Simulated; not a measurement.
# Cu2Ba2Te6Y2, r2SCAN: a self-consistent calculation at fixed positions

Program: an electronic-structure code (development build), plane waves with its own PAW datasets. The cell is strained, with displaced atoms. It was generated, and needn't be a real material.

## Input

Lengths are in Å, energies in eV and positions fractional. Keys for the starting density, mixing and convergence are left out.

```yaml
crystal:
  lattice:
    - [4.46866, -0.036529, -0.005523]
    - [2.295361, -7.551765, 0.071464]
    - [0.014164, 0.113938, -11.335797]
  atoms:
    - { symbol: Cu, position: [0.423449, 0.090257, 0.745711] }
    - { symbol: Cu, position: [0.529291, 0.949956, 0.25517] }
    - { symbol: Ba, position: [0.741623, 0.51525, 0.735882] }
    - { symbol: Ba, position: [0.253004, 0.479738, 0.249135] }
    - { symbol: Te, position: [0.306764, 0.271337, 0.929196] }
    - { symbol: Te, position: [0.638507, 0.730936, 0.451811] }
    - { symbol: Te, position: [0.64465, 0.710337, 0.074369] }
    - { symbol: Te, position: [0.389734, 0.258807, 0.537559] }
    - { symbol: "Y", position: [0.016275, 0.988645, 0.99976] }
    - { symbol: "Y", position: [0.961271, 0.025412, 0.492855] }
    - { symbol: Te, position: [0.097639, 0.83575, 0.757275] }
    - { symbol: Te, position: [0.909395, 0.138447, 0.249438] }
kpoints:
  mp_grid: { grid: [4, 3, 2], shift: [0.0, 0.0, 0.0] }
magnetization:
  spin_polarized: false
scf:
  occupations: { method: gaussian, width: 0.0401 }
  lower_state_search: "off"
hamiltonian:
  pseudopotentials: { kind: paw }
  xc: r2scan
basis:
  ecutwfc: 500
```

## Result

- Free energy: -74896.3159 eV per cell, -6241.3597 eV per atom (its zero depends on the PAW datasets)
- Energy extrapolated to zero smearing: -74896.3159 eV per cell
- Valence electrons: 176
- k-points at the start of the run: 14
- Spin: not polarised

Electrons near each atom are the smooth valence density's integral over a sphere (radii in Å: Cu 1.40, Ba 1.40, Te 1.40, Y 1.40). The spheres may overlap, only waves up to 11 Å⁻¹ are summed, and the values aren't ionic charges.

| Atom | Electrons |
|---|---|
| Cu 1 | 18.39 |
| Cu 2 | 18.41 |
| Ba 3 | 7.35 |
| Ba 4 | 7.34 |
| Te 5 | 14.25 |
| Te 6 | 14.19 |
| Te 7 | 14.22 |
| Te 8 | 14.32 |
| Y 9 | 8.73 |
| Y 10 | 8.85 |
| Te 11 | 14.26 |
| Te 12 | 14.35 |

Long-wave Fourier components of the smooth valence density, as the integral over the cell of the density times exp(-iG·r), in electrons:

| h k l | d, Å | Re | Im |
|---|---|---|---|
| 0 0 1 | 11.334 | -3.11 | -1.78 |
| 0 1 0 | 7.532 | 43.8 | -4.12 |
| 0 1 -1 | 6.331 | -12.5 | 5.47 |
| 0 1 1 | 6.216 | 7.79 | -0.62 |
| 0 0 2 | 5.667 | -19.0 | 2.07 |
| 0 1 -2 | 4.572 | -27.8 | -2.55 |
| 0 1 2 | 4.486 | -18.0 | 3.95 |
| 1 1 0 | 4.303 | -30.4 | -2.05 |
| 1 0 0 | 4.265 | -25.9 | -4.31 |
| 1 1 -1 | 4.027 | 12.9 | -3.38 |
| 1 1 1 | 4.019 | -12.5 | -5.35 |
| 1 0 1 | 4.003 | 34.0 | -3.54 |
| 1 0 -1 | 3.981 | -19.2 | -8.40 |
| 0 0 3 | 3.778 | -8.64 | -2.34 |

This state isn't known to be the ground state.
